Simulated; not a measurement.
# Lu2B2Au2, r2SCAN: a self-consistent calculation at fixed positions

Program: an electronic-structure code (development build), plane waves with its own PAW datasets. The cell is a known structure type with other elements put in, at an estimated volume. It was generated, and needn't be a real material.

## Input

Lengths are in Å, energies in eV and positions fractional. Keys for the starting density, mixing and convergence are left out.

```yaml
crystal:
  lattice:
    - [2.035861, 3.526215, 0.0]
    - [-2.035861, 3.526215, 0.0]
    - [0.0, 0.0, 6.823737]
  atoms:
    - { symbol: Lu, position: [0.0, 0.0, 0.0] }
    - { symbol: Lu, position: [0.0, 0.0, 0.5] }
    - { symbol: B, position: [0.3333, 0.3334, 0.295] }
    - { symbol: B, position: [0.3334, 0.3333, 0.705] }
    - { symbol: Au, position: [0.6667, 0.6666, 0.222] }
    - { symbol: Au, position: [0.6666, 0.6667, 0.778] }
kpoints:
  mp_grid: { grid: [5, 5, 3], shift: [0.0, 0.0, 0.0] }
magnetization:
  spin_polarized: false
scf:
  occupations: { method: fermi_dirac }
  lower_state_search: "off"
hamiltonian:
  pseudopotentials: { kind: paw }
  xc: r2scan
basis:
  ecutwfc: 500
```

## Result

- Free energy: -56129.3248 eV per cell, -9354.8875 eV per atom (its zero depends on the PAW datasets)
- Energy extrapolated to zero smearing: -56129.2720 eV per cell
- Valence electrons: 94
- k-points at the start of the run: 24
- Spin: not polarised

Electrons near each atom are the smooth valence density's integral over a sphere (radii in Å: Lu 1.40, B 1.15, Au 1.40). The spheres may overlap, only waves up to 11 Å⁻¹ are summed, and the values aren't ionic charges.

| Atom | Electrons |
|---|---|
| Lu 1 | 23.02 |
| Lu 2 | 22.92 |
| B 3 | 2.52 |
| B 4 | 2.52 |
| Au 5 | 18.17 |
| Au 6 | 18.17 |

Long-wave Fourier components of the smooth valence density, as its integral over the cell times exp(-iG·r), in electrons:

| h k l | d, Å | Re | Im |
|---|---|---|---|
| 0 0 1 | 6.824 | 4.54 | 0.00 |
| 1 1 0 | 3.526 | 22.4 | -20.1 |
| 0 1 0 | 3.526 | 22.4 | 20.1 |
| 1 0 0 | 3.526 | 22.4 | 20.1 |
| 0 0 2 | 3.412 | 9.74 | 0.00 |
| 1 1 1 | 3.133 | -1.70 | -4.45 |
| 1 1 -1 | 3.133 | -1.70 | -4.45 |
| 0 1 1 | 3.133 | -1.70 | 4.45 |
| 0 1 -1 | 3.133 | -1.70 | 4.44 |
| 1 0 1 | 3.133 | -1.70 | 4.44 |
| 1 0 -1 | 3.133 | -1.70 | 4.45 |
| 1 1 2 | 2.452 | 39.6 | 14.1 |
| 1 1 -2 | 2.452 | 39.6 | 14.1 |
| 0 1 2 | 2.452 | 39.6 | -14.1 |

This state isn't known to be the ground state.
